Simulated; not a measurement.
# Pt3Er3Sb3, r2SCAN: a self-consistent calculation at fixed positions

Program: an electronic-structure code (development build), plane waves with its own PAW datasets. The cell is a known structure type with other elements put in, at an estimated volume. It was generated, and needn't be a real material.

## Input

Lengths are in Å, energies in eV and positions fractional. Keys for the starting density, mixing and convergence are left out.

```yaml
crystal:
  lattice:
    - [7.765064, 0.0, 0.0]
    - [-3.882532, 6.724747, 0.0]
    - [0.0, 0.0, 3.888175]
  atoms:
    - { symbol: Pt, position: [0.3333, 0.6667, 0.0] }
    - { symbol: Pt, position: [0.6667, 0.3333, 0.0] }
    - { symbol: Er, position: [0.585, 0.0, 0.5] }
    - { symbol: Er, position: [0.415, 0.415, 0.5] }
    - { symbol: Er, position: [0.0, 0.585, 0.5] }
    - { symbol: Pt, position: [0.0, 0.0, 0.5] }
    - { symbol: Sb, position: [0.245, 0.0, 0.0] }
    - { symbol: Sb, position: [0.755, 0.755, 0.0] }
    - { symbol: Sb, position: [0.0, 0.245, 0.0] }
kpoints:
  mp_grid: { grid: [3, 3, 5], shift: [0.0, 0.0, 0.0] }
magnetization:
  spin_polarized: false
scf:
  occupations: { method: fermi_dirac }
  lower_state_search: "off"
hamiltonian:
  pseudopotentials: { kind: paw }
  xc: r2scan
basis:
  ecutwfc: 500
```

## Result

- Free energy: -93407.0848 eV per cell, -10378.5650 eV per atom (its zero depends on the PAW datasets)
- Energy extrapolated to zero smearing: -93406.4800 eV per cell
- Valence electrons: 165
- k-points at the start of the run: 12
- Spin: not polarised

Electrons near each atom are the smooth valence density's integral over a sphere (radii in Å: Pt 1.40, Er 1.40, Sb 1.40). The spheres may overlap, only waves up to 11 Å⁻¹ are summed, and the values aren't ionic charges.

| Atom | Electrons |
|---|---|
| Pt 1 | 17.00 |
| Pt 2 | 17.00 |
| Er 3 | 19.96 |
| Er 4 | 19.96 |
| Er 5 | 19.96 |
| Pt 6 | 17.23 |
| Sb 7 | 13.18 |
| Sb 8 | 13.18 |
| Sb 9 | 13.18 |

Long-wave Fourier components of the smooth valence density, as its integral over the cell times exp(-iG·r), in electrons:

| h k l | d, Å | Re | Im |
|---|---|---|---|
| 0 1 0 | 6.725 | -0.33 | 0.00 |
| 1 0 0 | 6.725 | -0.33 | 0.00 |
| 1 -1 0 | 6.725 | -0.34 | 0.00 |
| 0 0 1 | 3.888 | -4.88 | 0.00 |
| 1 1 0 | 3.882 | 9.11 | 11.1 |
| 2 -1 0 | 3.882 | 9.11 | -11.1 |
| 1 -2 0 | 3.882 | 9.11 | 11.1 |
| 0 1 1 | 3.366 | -2.57 | 0.00 |
| 0 1 -1 | 3.366 | -2.57 | 0.00 |
| 1 0 1 | 3.366 | -2.57 | 0.00 |
| 1 0 -1 | 3.366 | -2.57 | 0.00 |
| 1 -1 1 | 3.366 | -2.58 | 0.00 |
| 1 -1 -1 | 3.366 | -2.58 | 0.00 |
| 0 2 0 | 3.362 | 20.8 | 0.00 |

This state isn't known to be the ground state.
